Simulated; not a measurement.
# Cu2Gd, r2SCAN: a self-consistent calculation at fixed positions

Program: an electronic-structure code (development build), plane waves with its own PAW datasets. The cell is a crystal's, with a point defect. It was generated, and needn't be a real material.

## Input

Lengths are in Å, energies in eV and positions fractional. Keys for the starting density, mixing and convergence are left out.

```yaml
crystal:
  lattice:
    - [-0.077426, 3.34473, 3.287044]
    - [3.444077, -0.092849, 3.302467]
    - [3.321767, 3.237844, 0.02946]
  atoms:
    - { symbol: Cu, position: [0.246532, 0.2764, 0.2562] }
    - { symbol: Cu, position: [0.737751, 0.754875, 0.754963] }
    - { symbol: Gd, position: [0.503494, 0.514566, 0.471914] }
kpoints:
  mp_grid: { grid: [5, 5, 5], shift: [0.0, 0.0, 0.0] }
magnetization:
  spin_polarized: false
scf:
  occupations: { method: cold, width: 0.1522 }
  lower_state_search: standard
hamiltonian:
  pseudopotentials: { kind: paw }
  xc: r2scan
basis:
  ecutwfc: 500
```

## Result

- Free energy: -22599.0042 eV per cell, -7533.0014 eV per atom (its zero depends on the PAW datasets)
- Energy extrapolated to zero smearing: -22599.0203 eV per cell
- Valence electrons: 56
- k-points at the start of the run: 63
- Spin: not polarised

Electrons near each atom are the smooth valence density's integral over a sphere (radii in Å: Cu 1.40, Gd 1.40). The spheres may overlap, only waves up to 11 Å⁻¹ are summed, and the values aren't ionic charges.

| Atom | Electrons |
|---|---|
| Cu 1 | 18.31 |
| Cu 2 | 18.31 |
| Gd 3 | 15.84 |

Long-wave Fourier components of the smooth valence density, as its integral over the cell times exp(-iG·r), in electrons:

| h k l | d, Å | Re | Im |
|---|---|---|---|
| 0 1 0 | 3.947 | -14.8 | 1.38 |
| 1 0 0 | 3.924 | -13.6 | 0.23 |
| 1 1 1 | 3.809 | -9.23 | -1.05 |
| 0 0 1 | 3.764 | -12.2 | -2.16 |
| 0 1 1 | 3.417 | -18.9 | 5.09 |
| 1 0 1 | 3.333 | -19.2 | 1.34 |
| 1 1 0 | 3.280 | -18.9 | 0.19 |
| 1 -1 0 | 2.460 | 34.7 | 4.48 |
| 1 2 1 | 2.382 | 33.4 | -4.85 |
| 1 0 -1 | 2.350 | 33.6 | 0.52 |
| 2 1 1 | 2.344 | 33.6 | -0.54 |
| 0 1 -1 | 2.332 | 33.3 | -3.79 |
| 1 1 2 | 2.318 | 33.0 | -1.06 |
| 0 2 1 | 2.089 | -3.91 | -0.73 |

A later search on this cell and these settings reached a state 2.0 meV per atom lower, so the state above isn't the ground state.
